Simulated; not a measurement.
# Ni4Ge4Pr2, r2SCAN +U: a self-consistent calculation at fixed positions

Program: an electronic-structure code (development build), plane waves with its own PAW datasets. The cell is a crystal's, with a point defect. It was generated, and needn't be a real material.

## Input

Lengths are in Å, energies in eV and positions fractional. Keys for the starting density, mixing and convergence are left out.

```yaml
crystal:
  lattice:
    - [-2.128845, 2.123012, 5.055849]
    - [4.247767, -0.002504, -0.003117]
    - [2.123837, 6.366198, -5.056761]
  atoms:
    - { symbol: Ni, position: [0.049608, 0.353819, 0.308224] }
    - { symbol: Ge, position: [0.556909, 0.37983, 0.809341] }
    - { symbol: Ge, position: [0.451125, 0.695124, 0.189166] }
    - { symbol: Ge, position: [0.949301, 0.56882, 0.700089] }
    - { symbol: Ge, position: [0.352104, 0.758578, 0.855577] }
    - { symbol: Ni, position: [0.852726, 0.763099, 0.354369] }
    - { symbol: Ni, position: [0.146102, 0.25126, 0.618081] }
    - { symbol: Ni, position: [0.635525, 0.29251, 0.124394] }
    - { symbol: Pr, position: [0.014126, 0.976165, 0.006274] }
    - { symbol: Pr, position: [0.512556, 0.032482, 0.515138] }
kpoints:
  mp_grid: { grid: [4, 5, 3], shift: [0.5, 0.0, 0.5] }
magnetization:
  spin_polarized: false
scf:
  occupations: { method: fermi_dirac }
hamiltonian:
  pseudopotentials: { kind: paw }
  xc: r2scan
  hubbard:
    projectors: all-electron-ortho-atomic
    sites: [{ species: Ni, l: d, u_eff: 6.12 }]
basis:
  ecutwfc: 500
```

## Result

- Free energy: -54478.9750 eV per cell, -5447.8975 eV per atom (its zero depends on the PAW datasets)
- Energy extrapolated to zero smearing: -54478.5959 eV per cell
- Valence electrons: 154
- k-points at the start of the run: 30
- Spin: not polarised

Electrons near each atom are the smooth valence density's integral over a sphere (radii in Å: Ni 1.38, Ge 1.40, Pr 1.40). The spheres may overlap, only waves up to 11 Å⁻¹ are summed, and the values aren't ionic charges.

| Atom | Electrons |
|---|---|
| Ni 1 | 17.70 |
| Ge 2 | 13.27 |
| Ge 3 | 13.15 |
| Ge 4 | 13.25 |
| Ge 5 | 13.31 |
| Ni 6 | 17.73 |
| Ni 7 | 17.78 |
| Ni 8 | 17.80 |
| Pr 9 | 10.38 |
| Pr 10 | 10.34 |

Eigenvalues of the Hubbard occupation matrices (for one spin):

- Ni 1 3d: 0.87 0.89 0.92 0.92 0.95
- Ni 6 3d: 0.89 0.91 0.91 0.92 0.93
- Ni 7 3d: 0.89 0.90 0.91 0.93 0.94
- Ni 8 3d: 0.87 0.89 0.92 0.93 0.94

Long-wave Fourier components of the smooth valence density, as its integral over the cell times exp(-iG·r), in electrons:

| h k l | d, Å | Re | Im |
|---|---|---|---|
| 0 0 1 | 7.828 | -3.47 | -6.87 |
| 1 0 0 | 5.278 | 5.95 | 1.98 |
| 1 0 -1 | 5.054 | -43.9 | 7.47 |
| 1 -1 -1 | 3.918 | -20.9 | -7.31 |
| 0 1 0 | 3.914 | -18.5 | -8.91 |
| 0 0 2 | 3.914 | -26.6 | -3.63 |
| 1 0 1 | 3.913 | -6.25 | 0.15 |
| 1 -1 0 | 3.736 | -0.61 | -0.08 |
| 0 1 1 | 3.731 | 3.48 | 2.69 |
| 1 0 -2 | 3.651 | -0.48 | -9.63 |
| 1 -1 -2 | 3.310 | 7.28 | -11.0 |
| 0 1 -1 | 3.309 | -5.07 | 6.32 |
| 1 -1 1 | 3.004 | 2.48 | -11.9 |
| 0 1 2 | 3.001 | 1.86 | -3.36 |

This state isn't known to be the ground state.
